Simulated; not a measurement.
# Pd4Lu4Pb2, HSE06: a self-consistent calculation at fixed positions

Program: an electronic-structure code (development build), plane waves with its own PAW datasets. The cell is strained, with displaced atoms. It was generated, and needn't be a real material.

## Input

Lengths are in Å, energies in eV and positions fractional. Keys for the starting density, mixing and convergence are left out.

```yaml
crystal:
  lattice:
    - [7.535829, -0.05952, -0.021239]
    - [-0.05952, 7.799104, 0.035699]
    - [-0.009828, 0.016519, 3.402239]
  atoms:
    - { symbol: Pd, position: [0.39821, 0.868309, 0.977414] }
    - { symbol: Pd, position: [0.126488, 0.362798, 0.02979] }
    - { symbol: Pd, position: [0.6219, 0.164045, 0.922515] }
    - { symbol: Pd, position: [0.855225, 0.620013, 0.962187] }
    - { symbol: Lu, position: [0.164133, 0.699029, 0.494134] }
    - { symbol: Lu, position: [0.313747, 0.168924, 0.467824] }
    - { symbol: Lu, position: [0.822197, 0.333495, 0.44328] }
    - { symbol: Lu, position: [0.663175, 0.825765, 0.496006] }
    - { symbol: Pb, position: [0.008545, 0.992069, 0.979737] }
    - { symbol: Pb, position: [0.481989, 0.524504, 0.017892] }
kpoints:
  mp_grid: { grid: [2, 1, 3], shift: [0, 0, 0] }
magnetization:
  spin_polarized: false
scf:
  occupations: { method: methfessel_paxton, width: 0.0164 }
hamiltonian:
  pseudopotentials: { kind: paw }
  xc: hse06
basis:
  ecutwfc: 420
```

## Result

The hybrid ran on the mesh above. Its free energy and density were then corrected to a 3×3×5 mesh, by adding the change that a PBE run showed between the two meshes.

- Free energy: -110657.9018 eV per cell, -11065.7902 eV per atom (its zero depends on the PAW datasets)
- Valence electrons: 200
- k-points at the start of the run: 4
- Spin: not polarised

Electrons near each atom are the smooth valence density's integral over a sphere (radii in Å: Pd 1.40, Lu 1.40, Pb 1.40). The spheres may overlap, only waves up to 11 Å⁻¹ are summed, and the values aren't ionic charges.

| Atom | Electrons |
|---|---|
| Pd 1 | 17.65 |
| Pd 2 | 17.54 |
| Pd 3 | 17.54 |
| Pd 4 | 17.54 |
| Lu 5 | 22.92 |
| Lu 6 | 22.99 |
| Lu 7 | 23.02 |
| Lu 8 | 23.02 |
| Pb 9 | 12.21 |
| Pb 10 | 12.20 |

Long-wave Fourier components of the smooth valence density, as its integral over the cell times exp(-iG·r), in electrons:

| h k l | d, Å | Re | Im |
|---|---|---|---|
| 0 1 0 | 7.798 | 0.01 | 1.57 |
| 1 0 0 | 7.535 | -2.42 | 0.23 |
| 1 -1 0 | 5.461 | -23.9 | -4.26 |
| 1 1 0 | 5.377 | -23.6 | -9.74 |
| 0 2 0 | 3.899 | -37.6 | 4.10 |
| 2 0 0 | 3.768 | -24.3 | -4.99 |
| 1 -2 0 | 3.485 | 19.2 | -0.74 |
| 1 2 0 | 3.441 | -14.1 | 3.29 |
| 2 -1 0 | 3.413 | -11.7 | -12.2 |
| 0 0 1 | 3.402 | -5.90 | -2.66 |
| 2 1 0 | 3.372 | 19.1 | 2.22 |
| 0 1 1 | 3.129 | -12.7 | 3.93 |
| 0 1 -1 | 3.108 | 2.05 | -9.43 |
| 1 0 -1 | 3.107 | 2.61 | 5.71 |

This state isn't known to be the ground state.
